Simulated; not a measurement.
# Cs2Cl6Au2, Hartree-Fock: a self-consistent calculation at fixed positions

Program: an electronic-structure code (development build), plane waves with its own PAW datasets. The cell matches entry 2310082 of the Crystallography Open Database, at 1.040 times its volume per atom.

## Input

Lengths are in Å, energies in eV and positions fractional. Keys for the starting density, mixing and convergence are left out.

```yaml
crystal:
  lattice:
    - [-3.639537, 3.639537, 5.075596]
    - [3.639537, -3.639537, 5.075596]
    - [3.639537, 3.639537, -5.075596]
  atoms:
    - { symbol: Cs, position: [0.75, 0.25, 0.5] }
    - { symbol: Cs, position: [0.25, 0.75, 0.5] }
    - { symbol: Cl, position: [0.261, 0.261, 0.522] }
    - { symbol: Cl, position: [0.261, 0.739, 0.0] }
    - { symbol: Cl, position: [0.739, 0.739, 0.478] }
    - { symbol: Cl, position: [0.739, 0.261, 0.0] }
    - { symbol: Au, position: [0.5, 0.5, 0.0] }
    - { symbol: Cl, position: [0.204, 0.204, 0.0] }
    - { symbol: Cl, position: [0.796, 0.796, 0.0] }
    - { symbol: Au, position: [0.0, 0.0, 0.0] }
kpoints:
  mp_grid: { grid: [2, 2, 2], shift: [0, 0, 0] }
magnetization:
  spin_polarized: false
scf:
  occupations: { method: fermi_dirac }
hamiltonian:
  pseudopotentials: { kind: paw }
  xc: hf
basis:
  ecutwfc: 420
```

## Result

The hybrid ran on the mesh above. Its free energy and density were then corrected to a 3×3×4 mesh, by adding the change that a PBE run showed between the two meshes.

- Free energy: -43644.4734 eV per cell, -4364.4473 eV per atom (its zero depends on the PAW datasets)
- Valence electrons: 98
- k-points at the start of the run: 4
- Spin: not polarised

Electrons near each atom are the smooth valence density's integral over a sphere (radii in Å: Cs 1.40, Cl 1.28, Au 1.40). The spheres may overlap, only waves up to 11 Å⁻¹ are summed, and the values aren't ionic charges.

| Atom | Electrons |
|---|---|
| Cs 1 | 6.67 |
| Cs 2 | 6.67 |
| Cl 3 | 6.29 |
| Cl 4 | 6.29 |
| Cl 5 | 6.29 |
| Cl 6 | 6.29 |
| Au 7 | 17.85 |
| Cl 8 | 6.56 |
| Cl 9 | 6.56 |
| Au 10 | 18.19 |

Long-wave Fourier components of the smooth valence density, as its integral over the cell times exp(-iG·r), in electrons:

| h k l | d, Å | Re | Im |
|---|---|---|---|
| 0 1 0 | 5.915 | 1.57 | 0.00 |
| 0 1 -1 | 5.915 | 1.57 | 0.00 |
| 1 0 0 | 5.915 | 1.57 | 0.00 |
| 1 0 -1 | 5.915 | 1.57 | 0.00 |
| 0 0 1 | 5.147 | 30.9 | 0.00 |
| 1 -1 0 | 5.147 | 30.9 | 0.00 |
| 1 1 -1 | 5.076 | 32.7 | 0.00 |
| 1 -1 1 | 3.639 | 26.2 | 0.00 |
| 1 -1 -1 | 3.639 | 26.2 | 0.00 |
| 0 2 -1 | 3.614 | 27.5 | 0.00 |
| 1 1 0 | 3.614 | 27.5 | 0.00 |
| 1 1 -2 | 3.614 | 27.5 | 0.00 |
| 2 0 -1 | 3.614 | 27.5 | 0.00 |
| 0 1 1 | 3.100 | 2.91 | 0.00 |

This state isn't known to be the ground state.
